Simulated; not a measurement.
# Ti2O2Cl2, a composed functional: a self-consistent calculation at fixed positions

Program: an electronic-structure code (development build), plane waves with its own PAW datasets. The cell is a known structure type with other elements put in, at an estimated volume. It was generated, and needn't be a real material.

## Input

Lengths are in Å, energies in eV and positions fractional. Keys for the starting density, mixing and convergence are left out.

```yaml
crystal:
  lattice:
    - [3.82983191, 0.0, 0.0]
    - [0.0, 3.20424912, 0.0]
    - [0.0, 0.0, 8.28821899]
  atoms:
    - { symbol: Ti, position: [0.25, 0.25, 0.102], spin: 1.0 }
    - { symbol: Ti, position: [0.75, 0.75, 0.898], spin: -1.0 }
    - { symbol: O, position: [0.25, 0.75, 0.965], spin: 0.0 }
    - { symbol: O, position: [0.75, 0.25, 0.035], spin: 0.0 }
    - { symbol: Cl, position: [0.25, 0.75, 0.32], spin: 0.0 }
    - { symbol: Cl, position: [0.75, 0.25, 0.68], spin: 0.0 }
kpoints:
  mp_grid: { grid: [5, 6, 2], shift: [0, 0, 0] }
magnetization:
  spin_polarized: true
scf:
  occupations: { method: gaussian, width: 0.0127 }
hamiltonian:
  pseudopotentials: { kind: paw }
  xc:
    exchange: pbe
    correlation: pbe
    exx: { coeff: 0.493, omega: 0.163 }
basis:
  ecutwfc: 420
```

## Result

- Free energy: -8304.6839 eV per cell, -1384.1140 eV per atom (its zero depends on the PAW datasets)
- Energy extrapolated to zero smearing: -8304.6839 eV per cell
- Valence electrons: 50
- k-points at the start of the run: 24
- Spin: collinear
- Total spin moment of the cell: about 0.0 μB

Electrons near each atom are the smooth valence density's integral over a sphere (radii in Å: Ti 1.40, O 0.95, Cl 1.28). The spheres may overlap, only waves up to 11 Å⁻¹ are summed, and the values aren't ionic charges. The spin moments are the program's own, from other spheres that don't overlap.

| Atom | Electrons | Spin moment, μB |
|---|---|---|
| Ti 1 | 11.57 | 0.70 |
| Ti 2 | 11.57 | -0.70 |
| O 3 | 5.96 | -0.01 |
| O 4 | 5.96 | 0.01 |
| Cl 5 | 6.33 | 0.00 |
| Cl 6 | 6.33 | 0.00 |

Long-wave Fourier components of the smooth valence density, as its integral over the cell times exp(-iG·r), in electrons:

| h k l | d, Å | Re | Im |
|---|---|---|---|
| 0 0 1 | 8.288 | 23.4 | 0.00 |
| 0 0 2 | 4.144 | 8.28 | 0.00 |
| 1 0 1 | 3.477 | -15.0 | 0.00 |
| 1 0 -1 | 3.477 | 15.0 | 0.00 |
| 0 1 1 | 2.989 | -4.03 | 0.00 |
| 0 1 -1 | 2.989 | 4.03 | 0.00 |
| 1 0 2 | 2.813 | -4.67 | 0.00 |
| 1 0 -2 | 2.813 | 4.67 | 0.00 |
| 0 0 3 | 2.763 | 8.19 | 0.00 |
| 0 1 2 | 2.535 | -19.4 | 0.00 |
| 0 1 -2 | 2.535 | 19.4 | 0.00 |
| 1 1 0 | 2.458 | 0.81 | 0.00 |
| 1 -1 0 | 2.458 | -0.81 | 0.00 |
| 1 1 1 | 2.356 | -3.73 | 0.00 |

This state isn't known to be the ground state.
